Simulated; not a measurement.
# VNa11F12, PBE +U: a self-consistent calculation at fixed positions

Program: an electronic-structure code (development build), plane waves with its own PAW datasets. The cell is a crystal's, with a point defect. It was generated, and needn't be a real material.

## Input

Lengths are in Å, energies in eV and positions fractional. Keys for the starting density, mixing and convergence are left out.

```yaml
crystal:
  lattice:
    - [0.0, 4.64450567, 4.64450567]
    - [4.64450567, 0.0, 4.64450567]
    - [6.96675851, 6.96675851, 0.0]
  atoms:
    - { symbol: V, position: [0.0, 0.0, 0.0], spin: 3.0 }
    - { symbol: Na, position: [0.0, 0.0, 0.333333333] }
    - { symbol: Na, position: [0.0, 0.0, 0.666666667] }
    - { symbol: Na, position: [0.0, 0.5, 0.0] }
    - { symbol: Na, position: [0.0, 0.5, 0.333333333] }
    - { symbol: Na, position: [0.0, 0.5, 0.666666667] }
    - { symbol: Na, position: [0.5, 0.0, 0.0] }
    - { symbol: Na, position: [0.5, 0.0, 0.333333333] }
    - { symbol: Na, position: [0.5, 0.0, 0.666666667] }
    - { symbol: Na, position: [0.5, 0.5, 0.0] }
    - { symbol: Na, position: [0.5, 0.5, 0.333333333] }
    - { symbol: Na, position: [0.5, 0.5, 0.666666667] }
    - { symbol: F, position: [0.25, 0.25, 0.166666667] }
    - { symbol: F, position: [0.25, 0.25, 0.5] }
    - { symbol: F, position: [0.255737689, 0.255737689, 0.829508207] }
    - { symbol: F, position: [0.255737689, 0.744262311, 0.170491793] }
    - { symbol: F, position: [0.25, 0.75, 0.5] }
    - { symbol: F, position: [0.255737689, 0.744262311, 0.829508207] }
    - { symbol: F, position: [0.744262311, 0.255737689, 0.170491793] }
    - { symbol: F, position: [0.75, 0.25, 0.5] }
    - { symbol: F, position: [0.744262311, 0.255737689, 0.829508207] }
    - { symbol: F, position: [0.744262311, 0.744262311, 0.170491793] }
    - { symbol: F, position: [0.75, 0.75, 0.5] }
    - { symbol: F, position: [0.75, 0.75, 0.833333333] }
kpoints:
  mp_grid: { grid: [4, 4, 3], shift: [0.5, 0.5, 0.0] }
magnetization:
  spin_polarized: true
scf:
  occupations: { method: fermi_dirac, width: 0.0192 }
hamiltonian:
  pseudopotentials: { kind: paw }
  xc: pbe
  hubbard:
    projectors: all-electron-ortho-atomic
    sites: [{ species: V, l: d, u_eff: 4.8 }]
basis:
  ecutwfc: 420
total_charge: 1
```

## Result

- Free energy: -28996.4274 eV per cell, -1208.1845 eV per atom (its zero depends on the PAW datasets)
- Energy extrapolated to zero smearing: -28996.4274 eV per cell
- Valence electrons: 195
- k-points at the start of the run: 16
- Spin: collinear
- Total spin moment of the cell: about 3.0 μB

Electrons near each atom are the smooth valence density's integral over a sphere (radii in Å: V 1.40, Na 1.40, F 0.96). The spheres may overlap, only waves up to 11 Å⁻¹ are summed, and the values aren't ionic charges. The spin moments are the program's own, from other spheres that don't overlap.

| Atom | Electrons | Spin moment, μB |
|---|---|---|
| V 1 | 11.45 | 2.50 |
| Na 2 | 8.43 | 0.00 |
| Na 3 | 8.43 | 0.00 |
| Na 4 | 8.44 | 0.00 |
| Na 5 | 8.43 | 0.00 |
| Na 6 | 8.43 | 0.00 |
| Na 7 | 8.44 | 0.00 |
| Na 8 | 8.43 | 0.00 |
| Na 9 | 8.43 | 0.00 |
| Na 10 | 8.44 | 0.00 |
| Na 11 | 8.46 | 0.00 |
| Na 12 | 8.46 | 0.00 |
| F 13 | 6.71 | 0.00 |
| F 14 | 6.71 | 0.00 |
| F 15 | 6.71 | 0.00 |
| F 16 | 6.71 | 0.00 |
| F 17 | 6.72 | 0.00 |
| F 18 | 6.71 | 0.00 |
| F 19 | 6.71 | 0.00 |
| F 20 | 6.72 | 0.00 |
| F 21 | 6.71 | 0.00 |
| F 22 | 6.71 | 0.00 |
| F 23 | 6.71 | 0.00 |
| F 24 | 6.71 | 0.00 |

Eigenvalues of the Hubbard occupation matrices (spin up; spin down):

- V 1 3d: 0.08 0.08 1.00 1.00 1.00; 0.02 0.02 0.02 0.06 0.06

Long-wave Fourier components of the smooth valence density, as its integral over the cell times exp(-iG·r), in electrons:

| h k l | d, Å | Re | Im |
|---|---|---|---|
| 0 0 1 | 8.044 | 2.28 | 0.00 |
| 1 1 1 | 5.688 | 1.76 | 0.00 |
| 0 1 1 | 5.363 | 2.20 | 0.00 |
| 1 0 1 | 5.363 | 2.20 | 0.00 |
| 1 0 0 | 5.363 | 1.41 | 0.00 |
| 0 1 0 | 5.363 | 1.41 | 0.00 |
| 1 1 2 | 4.644 | 1.33 | 0.00 |
| 1 1 0 | 4.644 | 2.50 | 0.00 |
| 0 0 2 | 4.022 | 1.01 | 0.00 |
| 0 1 2 | 3.902 | 2.52 | 0.00 |
| 1 0 2 | 3.902 | 2.52 | 0.00 |
| 1 0 -1 | 3.902 | 1.54 | 0.00 |
| 0 1 -1 | 3.902 | 1.54 | 0.00 |
| 1 1 3 | 3.284 | 1.95 | 0.00 |

This state isn't known to be the ground state.
